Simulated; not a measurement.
# Cl4Be2, r2SCAN: a self-consistent calculation at fixed positions

Program: an electronic-structure code (development build), plane waves with its own PAW datasets. The cell matches entry 1526848 of the Crystallography Open Database, at 1.003 times its volume per atom.

## Input

Lengths are in Å, energies in eV and positions fractional. Keys for the starting density, mixing and convergence are left out.

```yaml
crystal:
  lattice:
    - [-2.64512607, 4.908373, 2.61609725]
    - [2.64512607, -4.908373, 2.61609725]
    - [2.64512607, 4.908373, -2.61609725]
  atoms:
    - { symbol: Cl, position: [0.11171, 0.207, 0.31871] }
    - { symbol: Cl, position: [0.88829, 0.793, 0.68129] }
    - { symbol: Cl, position: [0.38829, 0.707, 0.09529] }
    - { symbol: Cl, position: [0.61171, 0.293, 0.90471] }
    - { symbol: Be, position: [0.25, 0.25, 0.0] }
    - { symbol: Be, position: [0.75, 0.75, 0.0] }
kpoints:
  mp_grid: { grid: [4, 5, 4], shift: [0.5, 0.0, 0.5] }
magnetization:
  spin_polarized: false
scf:
  occupations: { method: gaussian, width: 0.1363 }
  lower_state_search: "off"
hamiltonian:
  pseudopotentials: { kind: paw }
  xc: r2scan
basis:
  ecutwfc: 500
```

## Result

- Free energy: -4530.5872 eV per cell, -755.0979 eV per atom (its zero depends on the PAW datasets)
- Energy extrapolated to zero smearing: -4530.5872 eV per cell
- Valence electrons: 32
- k-points at the start of the run: 40
- Spin: not polarised

Electrons near each atom are the smooth valence density's integral over a sphere (radii in Å: Cl 1.28, Be 1.31). The spheres may overlap, only waves up to 11 Å⁻¹ are summed, and the values aren't ionic charges.

| Atom | Electrons |
|---|---|
| Cl 1 | 6.33 |
| Cl 2 | 6.33 |
| Cl 3 | 6.33 |
| Cl 4 | 6.33 |
| Be 5 | 2.59 |
| Be 6 | 2.59 |

Long-wave Fourier components of the smooth valence density, as its integral over the cell times exp(-iG·r), in electrons:

| h k l | d, Å | Re | Im |
|---|---|---|---|
| 1 -1 1 | 4.908 | 5.89 | 0.00 |
| 1 -1 0 | 4.657 | 6.39 | 0.00 |
| 0 0 1 | 4.657 | 6.39 | 0.00 |
| 2 -1 0 | 2.965 | 13.1 | 0.00 |
| 0 1 -2 | 2.965 | -13.1 | 0.00 |
| 1 0 1 | 2.965 | -13.1 | 0.00 |
| 1 -2 1 | 2.965 | 13.1 | 0.00 |
| 1 -1 2 | 2.783 | -1.03 | 0.00 |
| 2 -2 1 | 2.783 | -1.03 | 0.00 |
| 1 -1 -1 | 2.645 | -8.88 | 0.00 |
| 1 1 -1 | 2.616 | 10.8 | 0.00 |
| 2 -2 2 | 2.454 | -8.60 | 0.00 |
| 2 -2 0 | 2.329 | -0.98 | 0.00 |
| 0 0 2 | 2.329 | -0.98 | 0.00 |

This state isn't known to be the ground state.
